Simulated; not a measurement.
# Fe10Si6, a composed functional: a self-consistent calculation at fixed positions

Program: an electronic-structure code (development build), plane waves with its own PAW datasets. The cell matches entry 9014156 of the Crystallography Open Database, at 1.021 times its volume per atom.

## Input

Lengths are in Å, energies in eV and positions fractional. Keys for the starting density, mixing and convergence are left out.

```yaml
crystal:
  lattice:
    - [6.58583516, 0.0, 0.0]
    - [-3.29291758, 5.70350521, 0.0]
    - [0.0, 0.0, 4.58910241]
  atoms:
    - { symbol: Fe, position: [0.33333, 0.66667, 0.0] }
    - { symbol: Fe, position: [0.66666, 0.33333, 0.5] }
    - { symbol: Fe, position: [0.66667, 0.33333, 0.0] }
    - { symbol: Fe, position: [0.33334, 0.66667, 0.5] }
    - { symbol: Fe, position: [0.2277, 0.0, 0.25] }
    - { symbol: Fe, position: [0.2277, 0.2277, 0.75] }
    - { symbol: Fe, position: [0.0, 0.2277, 0.25] }
    - { symbol: Fe, position: [0.7723, 0.0, 0.75] }
    - { symbol: Fe, position: [0.7723, 0.7723, 0.25] }
    - { symbol: Fe, position: [0.0, 0.7723, 0.75] }
    - { symbol: Si, position: [0.602, 0.0, 0.25] }
    - { symbol: Si, position: [0.602, 0.602, 0.75] }
    - { symbol: Si, position: [0.0, 0.602, 0.25] }
    - { symbol: Si, position: [0.398, 0.0, 0.75] }
    - { symbol: Si, position: [0.398, 0.398, 0.25] }
    - { symbol: Si, position: [0.0, 0.398, 0.75] }
kpoints:
  mp_grid: { grid: [3, 3, 4], shift: [0.0, 0.0, 0.5] }
magnetization:
  spin_polarized: false
scf:
  occupations: { method: fermi_dirac }
  lower_state_search: "off"
hamiltonian:
  pseudopotentials: { kind: paw }
  xc: { exchange: rpw86, correlation: lda }
basis:
  ecutwfc: 420
```

## Result

- Free energy: -49305.0126 eV per cell, -3081.5633 eV per atom (its zero depends on the PAW datasets)
- Energy extrapolated to zero smearing: -49304.6319 eV per cell
- Valence electrons: 184
- k-points at the start of the run: 6
- Spin: not polarised

Electrons near each atom are the smooth valence density's integral over a sphere (radii in Å: Fe 1.40, Si 1.40). The spheres may overlap, only waves up to 11 Å⁻¹ are summed, and the values aren't ionic charges.

| Atom | Electrons |
|---|---|
| Fe 1 | 16.76 |
| Fe 2 | 16.76 |
| Fe 3 | 16.76 |
| Fe 4 | 16.76 |
| Fe 5 | 16.16 |
| Fe 6 | 16.16 |
| Fe 7 | 16.16 |
| Fe 8 | 16.16 |
| Fe 9 | 16.16 |
| Fe 10 | 16.16 |
| Si 11 | 4.29 |
| Si 12 | 4.29 |
| Si 13 | 4.29 |
| Si 14 | 4.29 |
| Si 15 | 4.29 |
| Si 16 | 4.29 |

Long-wave Fourier components of the smooth valence density, as its integral over the cell times exp(-iG·r), in electrons:

| h k l | d, Å | Re | Im |
|---|---|---|---|
| 0 1 0 | 5.704 | 4.67 | 0.00 |
| 1 0 0 | 5.704 | 4.67 | 0.00 |
| 1 -1 0 | 5.704 | 4.67 | 0.00 |
| 2 -1 0 | 3.293 | 28.4 | 0.00 |
| 1 1 0 | 3.293 | 28.4 | 0.00 |
| 1 -2 0 | 3.293 | 28.4 | 0.00 |
| 0 2 0 | 2.852 | -40.0 | 0.00 |
| 2 0 0 | 2.852 | -40.0 | 0.00 |
| 2 -2 0 | 2.852 | -40.0 | 0.00 |
| 1 1 1 | 2.675 | -33.1 | 0.00 |
| 1 1 -1 | 2.675 | 33.1 | 0.00 |
| 1 -2 1 | 2.675 | -33.1 | 0.00 |
| 1 -2 -1 | 2.675 | 33.1 | 0.00 |
| 2 -1 1 | 2.675 | 33.1 | 0.00 |

This state isn't known to be the ground state.
